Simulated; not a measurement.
# Cr3Fe5, PBEsol +U: a self-consistent calculation at fixed positions

Program: an electronic-structure code (development build), plane waves with its own PAW datasets. The cell is a known structure type with other elements put in, at an estimated volume. It was generated, and needn't be a real material.

## Input

Lengths are in Å, energies in eV and positions fractional. Keys for the starting density, mixing and convergence are left out.

```yaml
crystal:
  lattice:
    - [3.08233295, 0.0, 0.0]
    - [0.0, 3.08233295, 0.0]
    - [0.0, 0.0, 10.80280576]
  atoms:
    - { symbol: Cr, position: [0.5, 0.5, 0.125], spin: 3, spin_axis: [1.0, 0.0, 0.0] }
    - { symbol: Cr, position: [0.5, 0.5, 0.875], spin: 3, spin_axis: [-0.5, 0.86602, 0.0] }
    - { symbol: Fe, position: [0.0, 0.0, 0.25], spin: 4, spin_axis: [-0.49999, -0.86603, 0.0] }
    - { symbol: Fe, position: [0.0, 0.0, 0.75], spin: 4, spin_axis: [1.0, 1.0e-05, 0.0] }
    - { symbol: Fe, position: [0.0, 0.0, 0.0], spin: 4, spin_axis: [-0.50002, 0.86602, 0.0] }
    - { symbol: Fe, position: [0.5, 0.5, 0.375], spin: 4, spin_axis: [-0.49998, -0.86604, 0.0] }
    - { symbol: Fe, position: [0.5, 0.5, 0.625], spin: 4, spin_axis: [1.0, 3.0e-05, 0.0] }
    - { symbol: Cr, position: [0.0, 0.0, 0.5], spin: 3, spin_axis: [-0.50003, 0.86601, 0.0] }
kpoints:
  mp_grid: { grid: [6, 6, 2], shift: [0.0, 0.0, 0.0] }
magnetization:
  noncollinear: true
  spin_orbit: false
scf:
  occupations: { method: cold, width: 0.0175 }
hamiltonian:
  pseudopotentials: { kind: paw }
  xc: pbesol
  hubbard:
    projectors: all-electron-ortho-atomic
    sites: [{ species: Fe, l: d, u_eff: 6.27 }]
basis:
  ecutwfc: 420
```

## Result

- Free energy: -32271.7177 eV per cell, -4033.9647 eV per atom (its zero depends on the PAW datasets)
- Energy extrapolated to zero smearing: -32271.7176 eV per cell
- Valence electrons: 122
- k-points at the start of the run: 72
- Spin: spinor wavefunctions
- Total spin moment of the cell: about (3.1, -1.9, 0.0) μB

Electrons near each atom are the smooth valence density's integral over a sphere (radii in Å: Cr 1.40, Fe 1.40). The spheres may overlap, only waves up to 11 Å⁻¹ are summed, and the values aren't ionic charges. The spin moments are the program's own, under a smooth weight round each atom that overlaps its neighbours', so an atom can show some of a neighbour's spin and they needn't add up to the total.

| Atom | Electrons | Spin moment (x, y, z), μB |
|---|---|---|
| Cr 1 | 13.58 | 0.94, 1.52, 0.00 |
| Cr 2 | 13.54 | -1.62, -1.39, 0.00 |
| Fe 3 | 15.70 | -0.82, -2.97, 0.00 |
| Fe 4 | 15.80 | 2.62, 0.34, 0.00 |
| Fe 5 | 15.85 | 0.61, 2.63, 0.00 |
| Fe 6 | 15.83 | 0.19, -2.60, 0.00 |
| Fe 7 | 15.81 | 2.04, -1.65, 0.00 |
| Cr 8 | 13.53 | -0.95, 2.19, 0.00 |

Eigenvalues of the Hubbard occupation matrices (spin and orbital together):

- Fe 3 3d: 0.07 0.10 0.14 0.35 0.90 0.97 0.98 0.98 0.98 0.99
- Fe 4 3d: 0.05 0.07 0.07 0.85 0.86 0.95 0.95 0.97 0.97 0.98
- Fe 5 3d: 0.07 0.08 0.08 0.81 0.82 0.94 0.94 0.96 0.98 0.99
- Fe 6 3d: 0.05 0.06 0.07 0.85 0.88 0.95 0.95 0.96 0.97 0.98
- Fe 7 3d: 0.05 0.07 0.07 0.85 0.86 0.95 0.95 0.97 0.97 0.97

Long-wave Fourier components of the smooth valence density, as its integral over the cell times exp(-iG·r), in electrons:

| h k l | d, Å | Re | Im |
|---|---|---|---|
| 0 0 1 | 10.803 | -0.82 | 0.01 |
| 0 0 2 | 5.401 | -1.99 | -0.02 |
| 0 0 3 | 3.601 | 4.96 | -0.10 |
| 0 1 0 | 3.082 | 1.99 | 0.00 |
| 1 0 0 | 3.082 | 1.99 | 0.00 |
| 0 1 1 | 2.964 | 5.01 | 0.10 |
| 0 1 -1 | 2.964 | 5.01 | -0.10 |
| 1 0 1 | 2.964 | 5.01 | 0.10 |
| 1 0 -1 | 2.964 | 5.01 | -0.10 |
| 0 0 4 | 2.701 | 1.89 | 0.02 |
| 0 1 2 | 2.677 | -1.97 | 0.00 |
| 0 1 -2 | 2.677 | -1.97 | 0.00 |
| 1 0 2 | 2.677 | -1.97 | 0.00 |
| 1 0 -2 | 2.677 | -1.97 | 0.00 |

This state isn't known to be the ground state.
